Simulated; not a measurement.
# Mn2W2F8, a composed functional: a self-consistent calculation at fixed positions

Program: an electronic-structure code (development build), plane waves with its own PAW datasets. The cell is a known structure type with other elements put in, at an estimated volume. It was generated, and needn't be a real material.

## Input

Lengths are in Å, energies in eV and positions fractional. Keys for the starting density, mixing and convergence are left out.

```yaml
crystal:
  lattice:
    - [4.90884578, 0.0, 0.0]
    - [0.0, 5.98336577, 0.0]
    - [-0.05689009, 0.0, 5.15323129]
  atoms:
    - { symbol: Mn, position: [0.5, 0.68733, 0.25] }
    - { symbol: Mn, position: [0.5, 0.31267, 0.75] }
    - { symbol: W, position: [0.0, 0.18063, 0.25] }
    - { symbol: W, position: [0.0, 0.81937, 0.75] }
    - { symbol: F, position: [0.24389, 0.35643, 0.38851] }
    - { symbol: F, position: [0.75611, 0.35643, 0.11149] }
    - { symbol: F, position: [0.75611, 0.64357, 0.61149] }
    - { symbol: F, position: [0.24389, 0.64357, 0.88851] }
    - { symbol: F, position: [0.1995, 0.89387, 0.47628] }
    - { symbol: F, position: [0.8005, 0.89387, 0.02372] }
    - { symbol: F, position: [0.8005, 0.10613, 0.52372] }
    - { symbol: F, position: [0.1995, 0.10613, 0.97628] }
kpoints:
  mp_grid: { grid: [4, 3, 4], shift: [0.0, 0.5, 0.0] }
magnetization:
  spin_polarized: false
scf:
  occupations: { method: fermi_dirac, width: 0.0729 }
  lower_state_search: "off"
hamiltonian:
  pseudopotentials: { kind: paw }
  xc: { exchange: r2scan, correlation: pbe }
basis:
  ecutwfc: 500
```

## Result

- Free energy: -35057.2377 eV per cell, -2921.4365 eV per atom (its zero depends on the PAW datasets)
- Energy extrapolated to zero smearing: -35057.1493 eV per cell
- Valence electrons: 114
- k-points at the start of the run: 20
- Spin: not polarised

Electrons near each atom are the smooth valence density's integral over a sphere (radii in Å: Mn 1.40, W 1.40, F 0.96). The spheres may overlap, only waves up to 11 Å⁻¹ are summed, and the values aren't ionic charges.

| Atom | Electrons |
|---|---|
| Mn 1 | 14.05 |
| Mn 2 | 14.05 |
| W 3 | 14.56 |
| W 4 | 14.56 |
| F 5 | 6.93 |
| F 6 | 6.93 |
| F 7 | 6.93 |
| F 8 | 6.93 |
| F 9 | 6.91 |
| F 10 | 6.91 |
| F 11 | 6.91 |
| F 12 | 6.91 |

Long-wave Fourier components of the smooth valence density, as its integral over the cell times exp(-iG·r), in electrons:

| h k l | d, Å | Re | Im |
|---|---|---|---|
| 0 1 0 | 5.983 | 3.73 | 0.00 |
| 1 0 0 | 4.909 | 4.44 | 0.00 |
| 0 1 1 | 3.905 | -4.66 | 0.00 |
| 0 1 -1 | 3.905 | 4.66 | 0.00 |
| 1 1 0 | 3.795 | 22.0 | 0.00 |
| 1 -1 0 | 3.795 | 22.0 | 0.00 |
| 1 1 -1 | 3.068 | 33.7 | 0.00 |
| 1 -1 -1 | 3.068 | -33.7 | 0.00 |
| 1 1 1 | 3.043 | -32.3 | 0.00 |
| 1 -1 1 | 3.043 | 32.3 | 0.00 |
| 0 2 0 | 2.992 | -24.1 | 0.00 |
| 0 2 1 | 2.587 | -7.38 | 0.00 |
| 0 2 -1 | 2.587 | 7.38 | 0.00 |
| 0 0 2 | 2.577 | -9.24 | 0.00 |

This state isn't known to be the ground state.
